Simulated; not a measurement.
# Sr2CuO2Cl2, PBE0: a self-consistent calculation at fixed positions

Program: an electronic-structure code (development build), plane waves with its own PAW datasets. The cell is a known structure type with other elements put in, at an estimated volume. It was generated, and needn't be a real material.

## Input

Lengths are in Å, energies in eV and positions fractional. Keys for the starting density, mixing and convergence are left out.

```yaml
crystal:
  lattice:
    - [0.0, 3.97267, 0.0]
    - [3.97267, 0.0, 0.0]
    - [1.986335, 1.986335, -8.528648]
  atoms:
    - { symbol: Sr, position: [0.395, 0.395, 0.21] }
    - { symbol: Sr, position: [0.605, 0.605, 0.79] }
    - { symbol: Cu, position: [0.0, 0.0, 0.0] }
    - { symbol: O, position: [0.5, 0.0, 0.0] }
    - { symbol: O, position: [0.0, 0.5, 0.0] }
    - { symbol: Cl, position: [0.147, 0.147, 0.706] }
    - { symbol: Cl, position: [0.853, 0.853, 0.294] }
kpoints:
  mp_grid: { grid: [3, 3, 1], shift: [0, 0, 0] }
magnetization:
  spin_polarized: false
scf:
  occupations: { method: methfessel_paxton, width: 0.1023 }
hamiltonian:
  pseudopotentials: { kind: paw }
  xc: pbe0
basis:
  ecutwfc: 420
```

## Result

The hybrid ran on the mesh above. Its free energy and density were then corrected to a 5×5×2 mesh, by adding the change that a PBE run showed between the two meshes.

- Free energy: -17021.3865 eV per cell, -2431.6266 eV per atom (its zero depends on the PAW datasets)
- Valence electrons: 65
- k-points at the start of the run: 4
- Spin: not polarised

Electrons near each atom are the smooth valence density's integral over a sphere (radii in Å: Sr 1.40, Cu 1.40, O 0.95, Cl 1.28). The spheres may overlap, only waves up to 11 Å⁻¹ are summed, and the values aren't ionic charges.

| Atom | Electrons |
|---|---|
| Sr 1 | 8.05 |
| Sr 2 | 8.05 |
| Cu 3 | 19.07 |
| O 4 | 5.67 |
| O 5 | 5.67 |
| Cl 6 | 6.34 |
| Cl 7 | 6.34 |

Long-wave Fourier components of the smooth valence density, as its integral over the cell times exp(-iG·r), in electrons:

| h k l | d, Å | Re | Im |
|---|---|---|---|
| 0 0 1 | 8.529 | 31.0 | 0.00 |
| 0 0 2 | 4.264 | 7.29 | 0.00 |
| 0 1 0 | 3.869 | 12.2 | 0.00 |
| 0 1 1 | 3.869 | 12.2 | 0.00 |
| 1 0 0 | 3.869 | 12.2 | 0.00 |
| 1 0 1 | 3.869 | 12.2 | 0.00 |
| 0 1 2 | 3.256 | 11.6 | 0.00 |
| 0 1 -1 | 3.256 | 11.6 | 0.00 |
| 1 0 2 | 3.256 | 11.6 | 0.00 |
| 1 0 -1 | 3.256 | 11.6 | 0.00 |
| 0 0 3 | 2.843 | 21.7 | 0.00 |
| 1 1 1 | 2.809 | 20.3 | 0.00 |
| 1 -1 0 | 2.809 | 20.3 | 0.00 |
| 1 1 0 | 2.668 | 5.74 | 0.00 |

This state isn't known to be the ground state.
